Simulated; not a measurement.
# Ho4Co2Si5, PBE: a self-consistent calculation at fixed positions

Program: an electronic-structure code (development build), plane waves with its own PAW datasets. The cell is a crystal's, with a point defect. It was generated, and needn't be a real material.

## Input

Lengths are in Å, energies in eV and positions fractional. Keys for the starting density, mixing and convergence are left out.

```yaml
crystal:
  lattice:
    - [7.410087, -0.003111, 0.057003]
    - [-3.707737, 6.650609, 0.018035]
    - [0.029522, 0.027829, 3.930753]
  atoms:
    - { symbol: Ho, position: [0.992467, 0.997795, 0.006897] }
    - { symbol: Ho, position: [0.505804, 0.015925, 0.038402] }
    - { symbol: Ho, position: [0.510425, 0.493637, 0.993988] }
    - { symbol: Ho, position: [0.996873, 0.501345, 0.03312] }
    - { symbol: Co, position: [0.344561, 0.67215, 0.490048] }
    - { symbol: Co, position: [0.649941, 0.33588, 0.494187] }
    - { symbol: Si, position: [0.164862, 0.340621, 0.48619] }
    - { symbol: Si, position: [0.813066, 0.163456, 0.491111] }
    - { symbol: Si, position: [0.659578, 0.832152, 0.46869] }
    - { symbol: Si, position: [0.842717, 0.656688, 0.50585] }
    - { symbol: Si, position: [0.351632, 0.168924, 0.503273] }
kpoints:
  mp_grid: { grid: [3, 3, 5], shift: [0.0, 0.0, 0.0] }
magnetization:
  spin_polarized: false
scf:
  occupations: { method: fermi_dirac }
  lower_state_search: "off"
hamiltonian:
  pseudopotentials: { kind: paw }
  xc: pbe
basis:
  ecutwfc: 420
```

## Result

- Free energy: -58702.9308 eV per cell, -5336.6301 eV per atom (its zero depends on the PAW datasets)
- Energy extrapolated to zero smearing: -58701.6312 eV per cell
- Valence electrons: 138
- k-points at the start of the run: 23
- Spin: not polarised

Electrons near each atom are the smooth valence density's integral over a sphere (radii in Å: Ho 1.40, Co 1.39, Si 1.40). The spheres may overlap, only waves up to 11 Å⁻¹ are summed, and the values aren't ionic charges.

| Atom | Electrons |
|---|---|
| Ho 1 | 19.07 |
| Ho 2 | 19.16 |
| Ho 3 | 19.12 |
| Ho 4 | 19.10 |
| Co 5 | 16.98 |
| Co 6 | 17.61 |
| Si 7 | 3.85 |
| Si 8 | 4.02 |
| Si 9 | 4.15 |
| Si 10 | 3.75 |
| Si 11 | 4.13 |

Long-wave Fourier components of the smooth valence density, as its integral over the cell times exp(-iG·r), in electrons:

| h k l | d, Å | Re | Im |
|---|---|---|---|
| 0 1 0 | 6.649 | -14.5 | -4.61 |
| 1 -1 0 | 6.475 | -10.2 | -1.31 |
| 1 0 0 | 6.470 | -17.3 | 5.83 |
| 0 0 1 | 3.930 | 24.5 | -9.22 |
| 1 -2 0 | 3.805 | 26.5 | 2.35 |
| 1 1 0 | 3.802 | 22.4 | 2.81 |
| 2 -1 0 | 3.705 | 25.9 | 4.76 |
| 0 1 1 | 3.404 | 12.5 | -1.86 |
| 1 0 1 | 3.389 | 15.2 | 1.49 |
| 1 -1 1 | 3.369 | 11.2 | 4.08 |
| 0 1 -1 | 3.362 | 12.3 | 0.41 |
| 1 -1 -1 | 3.350 | 9.92 | -9.71 |
| 1 0 -1 | 3.329 | 14.9 | 1.28 |
| 0 2 0 | 3.324 | 40.7 | -2.22 |

This state isn't known to be the ground state.
